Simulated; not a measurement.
# FeF6Rb2La, r2SCAN: a self-consistent calculation at fixed positions

Program: an electronic-structure code (development build), plane waves with its own PAW datasets. The cell is a known structure type with other elements put in, then strained and with its atoms displaced. It was generated, and needn't be a real material.

## Input

Lengths are in Å, energies in eV and positions fractional. Keys for the starting density, mixing and convergence are left out.

```yaml
crystal:
  lattice:
    - [0.020762, 4.345048, 4.387705]
    - [4.448842, 0.053159, 4.355308]
    - [4.390277, 4.254086, 0.111724]
  atoms:
    - { symbol: Fe, position: [0.995177, 0.010421, 0.000391] }
    - { symbol: F, position: [0.785082, 0.207402, 0.216455] }
    - { symbol: F, position: [0.199079, 0.777808, 0.234252] }
    - { symbol: F, position: [0.217597, 0.777811, 0.792388] }
    - { symbol: F, position: [0.772879, 0.230366, 0.765746] }
    - { symbol: F, position: [0.219697, 0.221181, 0.775353] }
    - { symbol: F, position: [0.791907, 0.783562, 0.198605] }
    - { symbol: Rb, position: [0.236123, 0.260074, 0.26573] }
    - { symbol: Rb, position: [0.760081, 0.738341, 0.758169] }
    - { symbol: La, position: [0.501044, 0.483645, 0.508425] }
kpoints:
  mp_grid: { grid: [4, 4, 4], shift: [0.5, 0.5, 0.5] }
magnetization:
  spin_polarized: false
scf:
  occupations: { method: fermi_dirac }
  lower_state_search: "off"
hamiltonian:
  pseudopotentials: { kind: paw }
  xc: r2scan
basis:
  ecutwfc: 500
```

## Result

- Free energy: -22174.7988 eV per cell, -2217.4799 eV per atom (its zero depends on the PAW datasets)
- Energy extrapolated to zero smearing: -22174.6571 eV per cell
- Valence electrons: 87
- k-points at the start of the run: 32
- Spin: not polarised

Electrons near each atom are the smooth valence density's integral over a sphere (radii in Å: Fe 1.40, F 0.96, Rb 1.40, La 1.40). The spheres may overlap, only waves up to 11 Å⁻¹ are summed, and the values aren't ionic charges.

| Atom | Electrons |
|---|---|
| Fe 1 | 17.01 |
| F 2 | 6.79 |
| F 3 | 6.77 |
| F 4 | 6.75 |
| F 5 | 6.78 |
| F 6 | 6.79 |
| F 7 | 6.77 |
| Rb 8 | 7.48 |
| Rb 9 | 7.48 |
| La 10 | 8.29 |

Long-wave Fourier components of the smooth valence density, as its integral over the cell times exp(-iG·r), in electrons:

| h k l | d, Å | Re | Im |
|---|---|---|---|
| 1 1 1 | 5.073 | 14.7 | -0.58 |
| 1 0 0 | 5.042 | 16.3 | 0.60 |
| 0 1 0 | 4.988 | 13.1 | -1.54 |
| 0 0 1 | 4.900 | 13.8 | 0.50 |
| 0 1 1 | 4.409 | 21.9 | 0.58 |
| 1 1 0 | 4.313 | 21.5 | 1.81 |
| 1 0 1 | 4.271 | 21.3 | -0.21 |
| 1 2 1 | 3.112 | 15.2 | -1.35 |
| 2 1 1 | 3.087 | 15.2 | -1.80 |
| 1 -1 0 | 3.082 | 15.0 | -0.17 |
| 1 0 -1 | 3.055 | 15.2 | 3.27 |
| 1 1 2 | 3.054 | 14.6 | -0.87 |
| 0 1 -1 | 2.985 | 13.9 | 2.62 |
| 1 2 2 | 2.660 | 2.61 | -1.36 |

This state isn't known to be the ground state.
